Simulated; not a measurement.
# PtI4, a composed functional: a self-consistent calculation at fixed positions

Program: an electronic-structure code (development build), plane waves with its own PAW datasets. The cell is a known structure type with other elements put in, at an estimated volume, with no exact symmetry. It was generated, and needn't be a real material.

## Input

Lengths are in Å, energies in eV and positions fractional. Keys for the starting density, mixing and convergence are left out.

```yaml
crystal:
  lattice:
    - [6.01077961, 0.04848492, 0.3365633]
    - [0.04848492, 6.05317574, 0.1180298]
    - [0.3365633, 0.1180298, 6.16448004]
  atoms:
    - { symbol: Pt, position: [0.002053, 0.004081, 0.995682] }
    - { symbol: I, position: [0.244943, 0.237863, 0.272423] }
    - { symbol: I, position: [0.761007, 0.719209, 0.253726] }
    - { symbol: I, position: [0.2668, 0.763901, 0.724771] }
    - { symbol: I, position: [0.765117, 0.239713, 0.755725] }
kpoints:
  mp_grid: { grid: [3, 3, 3], shift: [0.5, 0.5, 0.5] }
magnetization:
  spin_polarized: false
scf:
  occupations: { method: fermi_dirac, width: 0.1161 }
  lower_state_search: "off"
hamiltonian:
  pseudopotentials: { kind: paw }
  xc: { exchange: { b88: 0.6, rpbe: 0.4 }, correlation: pbe }
basis:
  ecutwfc: 420
```

## Result

- Free energy: -42670.6349 eV per cell, -8534.1270 eV per atom (its zero depends on the PAW datasets)
- Energy extrapolated to zero smearing: -42670.4543 eV per cell
- Valence electrons: 86
- k-points at the start of the run: 14
- Spin: not polarised

Electrons near each atom are the smooth valence density's integral over a sphere (radii in Å: Pt 1.40, I 1.40). The spheres may overlap, only waves up to 11 Å⁻¹ are summed, and the values aren't ionic charges.

| Atom | Electrons |
|---|---|
| Pt 1 | 16.81 |
| I 2 | 14.96 |
| I 3 | 14.99 |
| I 4 | 14.99 |
| I 5 | 15.02 |

Long-wave Fourier components of the smooth valence density, as its integral over the cell times exp(-iG·r), in electrons:

| h k l | d, Å | Re | Im |
|---|---|---|---|
| 0 0 1 | 6.133 | 11.6 | 0.35 |
| 0 1 0 | 6.049 | 16.2 | -0.64 |
| 1 0 0 | 5.983 | 17.0 | -0.24 |
| 1 0 1 | 4.539 | 14.1 | 2.87 |
| 0 1 1 | 4.389 | 13.6 | 2.51 |
| 1 1 0 | 4.282 | 13.5 | -6.33 |
| 0 1 -1 | 4.229 | 13.2 | -5.12 |
| 1 -1 0 | 4.227 | 13.3 | -1.41 |
| 1 0 -1 | 4.065 | 13.5 | 4.68 |
| 1 1 1 | 3.698 | 13.1 | 46.8 |
| 1 -1 1 | 3.567 | 6.40 | -44.5 |
| 1 -1 -1 | 3.399 | 16.9 | 43.7 |
| 1 1 -1 | 3.349 | 12.5 | -43.6 |
| 0 0 2 | 3.066 | -29.1 | 1.51 |

This state isn't known to be the ground state.
